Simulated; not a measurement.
# Si6Mn6Sc, r2SCAN +U: a self-consistent calculation at fixed positions

Program: an electronic-structure code (development build), plane waves with its own PAW datasets. The cell is a known structure type with other elements put in, at an estimated volume. It was generated, and needn't be a real material.

## Input

Lengths are in Å, energies in eV and positions fractional. Keys for the starting density, mixing and convergence are left out.

```yaml
crystal:
  lattice:
    - [5.001953, 0.0, 0.0]
    - [-2.500976, 4.331821, 0.0]
    - [0.0, 0.0, 7.827121]
  atoms:
    - { symbol: Si, position: [0.0, 0.0, 0.166] }
    - { symbol: Si, position: [0.0, 0.0, 0.834] }
    - { symbol: Mn, position: [0.5, 0.0, 0.252] }
    - { symbol: Mn, position: [0.5, 0.5, 0.252] }
    - { symbol: Mn, position: [0.0, 0.5, 0.252] }
    - { symbol: Mn, position: [0.0, 0.5, 0.748] }
    - { symbol: Mn, position: [0.5, 0.5, 0.748] }
    - { symbol: Mn, position: [0.5, 0.0, 0.748] }
    - { symbol: Sc, position: [0.0, 0.0, 0.5] }
    - { symbol: Si, position: [0.3333, 0.6667, 0.0] }
    - { symbol: Si, position: [0.6666, 0.3333, 0.0] }
    - { symbol: Si, position: [0.3333, 0.6667, 0.5] }
    - { symbol: Si, position: [0.6666, 0.3333, 0.5] }
kpoints:
  mp_grid: { grid: [4, 4, 3], shift: [0.0, 0.0, 0.0] }
magnetization:
  spin_polarized: false
scf:
  occupations: { method: fermi_dirac }
  lower_state_search: "off"
hamiltonian:
  pseudopotentials: { kind: paw }
  xc: r2scan
  hubbard:
    projectors: all-electron-ortho-atomic
    sites: [{ species: Mn, l: d, u_eff: 3.57 }]
basis:
  ecutwfc: 500
```

## Result

- Free energy: -29378.0294 eV per cell, -2259.8484 eV per atom (its zero depends on the PAW datasets)
- Energy extrapolated to zero smearing: -29377.9283 eV per cell
- Valence electrons: 125
- k-points at the start of the run: 14
- Spin: not polarised

Electrons near each atom are the smooth valence density's integral over a sphere (radii in Å: Si 1.40, Mn 1.40, Sc 1.40). The spheres may overlap, only waves up to 11 Å⁻¹ are summed, and the values aren't ionic charges.

| Atom | Electrons |
|---|---|
| Si 1 | 3.48 |
| Si 2 | 3.48 |
| Mn 3 | 15.14 |
| Mn 4 | 15.14 |
| Mn 5 | 15.14 |
| Mn 6 | 15.14 |
| Mn 7 | 15.14 |
| Mn 8 | 15.14 |
| Sc 9 | 9.66 |
| Si 10 | 3.60 |
| Si 11 | 3.60 |
| Si 12 | 3.83 |
| Si 13 | 3.83 |

Eigenvalues of the Hubbard occupation matrices (for one spin):

- Mn 3 3d: 0.30 0.34 0.72 0.81 0.84
- Mn 4 3d: 0.30 0.34 0.72 0.81 0.84
- Mn 5 3d: 0.30 0.34 0.72 0.81 0.84
- Mn 6 3d: 0.30 0.34 0.72 0.81 0.84
- Mn 7 3d: 0.30 0.34 0.72 0.81 0.84
- Mn 8 3d: 0.30 0.34 0.72 0.81 0.84

Long-wave Fourier components of the smooth valence density, as its integral over the cell times exp(-iG·r), in electrons:

| h k l | d, Å | Re | Im |
|---|---|---|---|
| 0 0 1 | 7.827 | -7.68 | 0.00 |
| 0 1 0 | 4.332 | -16.7 | 0.00 |
| 1 0 0 | 4.332 | -16.7 | 0.00 |
| 1 -1 0 | 4.332 | -16.7 | 0.00 |
| 0 0 2 | 3.914 | -58.6 | 0.00 |
| 0 1 1 | 3.790 | -5.38 | 0.00 |
| 0 1 -1 | 3.790 | -5.38 | 0.00 |
| 1 0 1 | 3.790 | -5.38 | 0.00 |
| 1 0 -1 | 3.790 | -5.38 | 0.00 |
| 1 -1 1 | 3.790 | -5.38 | 0.00 |
| 1 -1 -1 | 3.790 | -5.38 | 0.00 |
| 0 1 2 | 2.904 | 23.7 | 0.00 |
| 0 1 -2 | 2.904 | 23.7 | 0.00 |
| 1 0 2 | 2.904 | 23.7 | 0.00 |

This state isn't known to be the ground state.
